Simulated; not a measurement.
# Mo2As4, PBE: a self-consistent calculation at fixed positions

Program: an electronic-structure code (development build), plane waves with its own PAW datasets. The cell matches entry 1528382 of the Crystallography Open Database, at 1.013 times its volume per atom.

## Input

Lengths are in Å, energies in eV and positions fractional. Keys for the starting density, mixing and convergence are left out.

```yaml
crystal:
  lattice:
    - [0.0, 3.314482, 0.0]
    - [4.553395, -1.657241, 0.0]
    - [-0.753864, 1.657241, -6.756853]
  atoms:
    - { symbol: Mo, position: [0.8452, 0.3922, 0.7018] }
    - { symbol: Mo, position: [0.1548, 0.6078, 0.2982] }
    - { symbol: As, position: [0.1665, 0.2568, 0.9688] }
    - { symbol: As, position: [0.8785, 0.7432, 0.0312] }
    - { symbol: As, position: [0.5933, 0.8021, 0.6067] }
    - { symbol: As, position: [0.3979, 0.1979, 0.3933] }
kpoints:
  mp_grid: { grid: [6, 4, 3], shift: [0.5, 0.5, 0.5] }
magnetization:
  spin_polarized: false
scf:
  occupations: { method: fermi_dirac }
  lower_state_search: "off"
hamiltonian:
  pseudopotentials: { kind: paw }
  xc: pbe
basis:
  ecutwfc: 420
```

## Result

- Free energy: -29338.0769 eV per cell, -4889.6795 eV per atom (its zero depends on the PAW datasets)
- Energy extrapolated to zero smearing: -29338.0371 eV per cell
- Valence electrons: 88
- k-points at the start of the run: 36
- Spin: not polarised

Electrons near each atom are the smooth valence density's integral over a sphere (radii in Å: Mo 1.40, As 1.40). The spheres may overlap, only waves up to 11 Å⁻¹ are summed, and the values aren't ionic charges.

| Atom | Electrons |
|---|---|
| Mo 1 | 12.82 |
| Mo 2 | 12.82 |
| As 3 | 14.31 |
| As 4 | 14.31 |
| As 5 | 14.21 |
| As 6 | 14.21 |

Long-wave Fourier components of the smooth valence density, as the integral over the cell of the density times exp(-iG·r), in electrons:

| h k l | d, Å | Re | Im |
|---|---|---|---|
| 0 0 1 | 6.757 | -1.95 | 0.00 |
| 0 1 0 | 4.525 | -9.63 | 0.00 |
| 0 1 -1 | 3.969 | -4.83 | 0.00 |
| 0 1 1 | 3.581 | -0.25 | 0.00 |
| 0 0 2 | 3.378 | 10.5 | 0.00 |
| 1 0 0 | 3.059 | 4.72 | -2.22 |
| 1 -1 1 | 3.059 | 4.72 | -2.22 |
| 1 0 1 | 3.008 | 5.94 | -1.99 |
| 1 -1 0 | 3.008 | 5.95 | -1.99 |
| 0 1 -2 | 2.864 | -10.1 | 0.00 |
| 1 0 -1 | 2.607 | 34.4 | -0.65 |
| 1 -1 2 | 2.607 | 34.4 | -0.65 |
| 0 1 2 | 2.574 | 27.7 | 0.00 |
| 1 0 2 | 2.516 | 21.8 | -1.99 |

This state isn't known to be the ground state.
